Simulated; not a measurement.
# Cs2Hg2Br6, r2SCAN: a self-consistent calculation at fixed positions

Program: an electronic-structure code (development build), plane waves with its own PAW datasets. The cell is a slab in vacuum. It was generated, and needn't be a real material.

## Input

Lengths are in Å, energies in eV and positions fractional. Keys for the starting density, mixing and convergence are left out.

```yaml
crystal:
  lattice:
    - [5.668448, 0.0, 0.0]
    - [0.436328, 5.770737, 0.0]
    - [0.0, 0.0, 23.213787]
  atoms:
    - { symbol: Cs, position: [0.007558, 0.014575, 0.191963] }
    - { symbol: Cs, position: [0.041791, 0.864434, 0.455128] }
    - { symbol: Hg, position: [0.501385, 0.56525, 0.044389] }
    - { symbol: Hg, position: [0.504481, 0.451971, 0.305436] }
    - { symbol: Br, position: [0.05899, 0.494119, 0.066197] }
    - { symbol: Br, position: [0.051195, 0.432445, 0.321144] }
    - { symbol: Br, position: [0.558471, 0.013145, 0.055268] }
    - { symbol: Br, position: [0.574208, 0.996983, 0.303072] }
    - { symbol: Br, position: [0.432226, 0.562587, 0.185507] }
    - { symbol: Br, position: [0.585157, 0.533622, 0.44992] }
kpoints:
  mp_grid: { grid: [3, 3, 1], shift: [0.5, 0.0, 0.0] }
magnetization:
  spin_polarized: false
scf:
  occupations: { method: fermi_dirac, width: 0.0628 }
  lower_state_search: "off"
hamiltonian:
  pseudopotentials: { kind: paw }
  xc: r2scan
basis:
  ecutwfc: 500
```

## Result

- Free energy: -55794.2534 eV per cell, -5579.4253 eV per atom (its zero depends on the PAW datasets)
- Energy extrapolated to zero smearing: -55794.2445 eV per cell
- Valence electrons: 100
- k-points at the start of the run: 5
- Spin: not polarised

Electrons near each atom are the smooth valence density's integral over a sphere (radii in Å: Cs 1.40, Hg 1.40, Br 1.40). The spheres may overlap, only waves up to 11 Å⁻¹ are summed, and the values aren't ionic charges.

| Atom | Electrons |
|---|---|
| Cs 1 | 6.67 |
| Cs 2 | 6.68 |
| Hg 3 | 18.36 |
| Hg 4 | 18.38 |
| Br 5 | 6.01 |
| Br 6 | 6.06 |
| Br 7 | 6.01 |
| Br 8 | 6.06 |
| Br 9 | 6.04 |
| Br 10 | 6.06 |

Long-wave Fourier components of the smooth valence density, as its integral over the cell times exp(-iG·r), in electrons:

| h k l | d, Å | Re | Im |
|---|---|---|---|
| 0 0 1 | 23.214 | 10.7 | -61.2 |
| 0 0 2 | 11.607 | 3.37 | 0.41 |
| 0 0 3 | 7.738 | 23.6 | -16.0 |
| 0 0 4 | 5.803 | 16.2 | -31.2 |
| 0 1 0 | 5.771 | -31.9 | 6.41 |
| 1 0 0 | 5.652 | -31.5 | 0.00 |
| 0 1 1 | 5.600 | -9.28 | 22.3 |
| 0 1 -1 | 5.600 | -5.32 | -15.1 |
| 1 0 1 | 5.492 | -12.9 | 16.6 |
| 1 0 -1 | 5.492 | -11.2 | -21.2 |
| 0 1 2 | 5.167 | 2.63 | 10.5 |
| 0 1 -2 | 5.167 | -9.37 | 17.3 |
| 1 0 2 | 5.082 | -4.39 | 0.35 |
| 1 0 -2 | 5.082 | 1.91 | 3.19 |

This state isn't known to be the ground state.
